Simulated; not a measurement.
# C5NH9, r2SCAN: a self-consistent calculation at fixed positions

Program: an electronic-structure code (development build), plane waves with its own PAW datasets. The system is an isolated atom, molecule or cluster in a periodic box.

## Input

Lengths are in Å, energies in eV and positions fractional. Keys for the starting density, mixing and convergence are left out.

```yaml
crystal:
  lattice:
    - [15.441709, 0.0, 0.0]
    - [0.0, 14.556957, 0.0]
    - [0.0, 0.0, 14.989607]
  atoms:
    - { symbol: C, position: [0.614950265, 0.574129251, 0.589375945] }
    - { symbol: C, position: [0.55043455, 0.501566704, 0.567525771] }
    - { symbol: C, position: [0.467944532, 0.50920739, 0.592942252] }
    - { symbol: "N", position: [0.406172657, 0.437589069, 0.570052787] }
    - { symbol: C, position: [0.384330132, 0.415491689, 0.486007525] }
    - { symbol: C, position: [0.429454334, 0.464535427, 0.409763227] }
    - { symbol: H, position: [0.649421897, 0.556006375, 0.648382649] }
    - { symbol: H, position: [0.581873214, 0.637932164, 0.598768542] }
    - { symbol: H, position: [0.658677306, 0.580546346, 0.534760652] }
    - { symbol: H, position: [0.570733899, 0.441846194, 0.52958418] }
    - { symbol: H, position: [0.449286055, 0.570864198, 0.630486289] }
    - { symbol: H, position: [0.341322694, 0.362067836, 0.474866477] }
    - { symbol: H, position: [0.494608252, 0.443065966, 0.404230068] }
    - { symbol: H, position: [0.43063807, 0.537248409, 0.423553778] }
    - { symbol: H, position: [0.39231102, 0.452524596, 0.351617351] }
kpoints:
  mp_grid: { grid: [1, 1, 1], shift: [0.0, 0.0, 0.0] }
magnetization:
  spin_polarized: false
scf:
  occupations: { method: fixed }
  lower_state_search: "off"
hamiltonian:
  pseudopotentials: { kind: paw }
  xc: r2scan
basis:
  ecutwfc: 500
```

## Result

- Free energy: -1786.2373 eV per cell, -119.0825 eV per atom (its zero depends on the PAW datasets)
- Valence electrons: 34
- k-points at the start of the run: 1
- Spin: not polarised

Electrons near each atom are the smooth valence density's integral over a sphere (radii in Å: C 1.06, N 1.02, H 0.66). The spheres may overlap, only waves up to 11 Å⁻¹ are summed, and the values aren't ionic charges.

| Atom | Electrons |
|---|---|
| C 1 | 4.77 |
| C 2 | 4.68 |
| C 3 | 4.68 |
| N 4 | 5.28 |
| C 5 | 4.65 |
| C 6 | 4.75 |
| H 7 | 0.91 |
| H 8 | 0.91 |
| H 9 | 0.91 |
| H 10 | 0.89 |
| H 11 | 0.86 |
| H 12 | 0.95 |
| H 13 | 0.91 |
| H 14 | 0.89 |
| H 15 | 0.92 |

Long-wave Fourier components of the smooth valence density, as its integral over the cell times exp(-iG·r), in electrons:

| h k l | d, Å | Re | Im |
|---|---|---|---|
| 1 0 0 | 15.442 | -28.0 | -3.72 |
| 0 0 1 | 14.990 | -29.0 | 6.17 |
| 0 1 0 | 14.557 | -30.7 | -2.27 |
| 1 0 1 | 10.755 | 20.8 | -1.56 |
| 1 0 -1 | 10.755 | 26.9 | 8.54 |
| 1 1 0 | 10.592 | 20.2 | 5.16 |
| 1 -1 0 | 10.592 | 30.8 | 1.46 |
| 0 1 1 | 10.443 | 23.9 | -3.09 |
| 0 1 -1 | 10.443 | 28.3 | 7.94 |
| 1 1 1 | 8.650 | -12.7 | -1.42 |
| 1 1 -1 | 8.650 | -21.4 | -8.56 |
| 1 -1 1 | 8.650 | -25.3 | 4.36 |
| 1 -1 -1 | 8.650 | -27.2 | -6.61 |
| 2 0 0 | 7.721 | 13.9 | 6.33 |

This state isn't known to be the ground state.
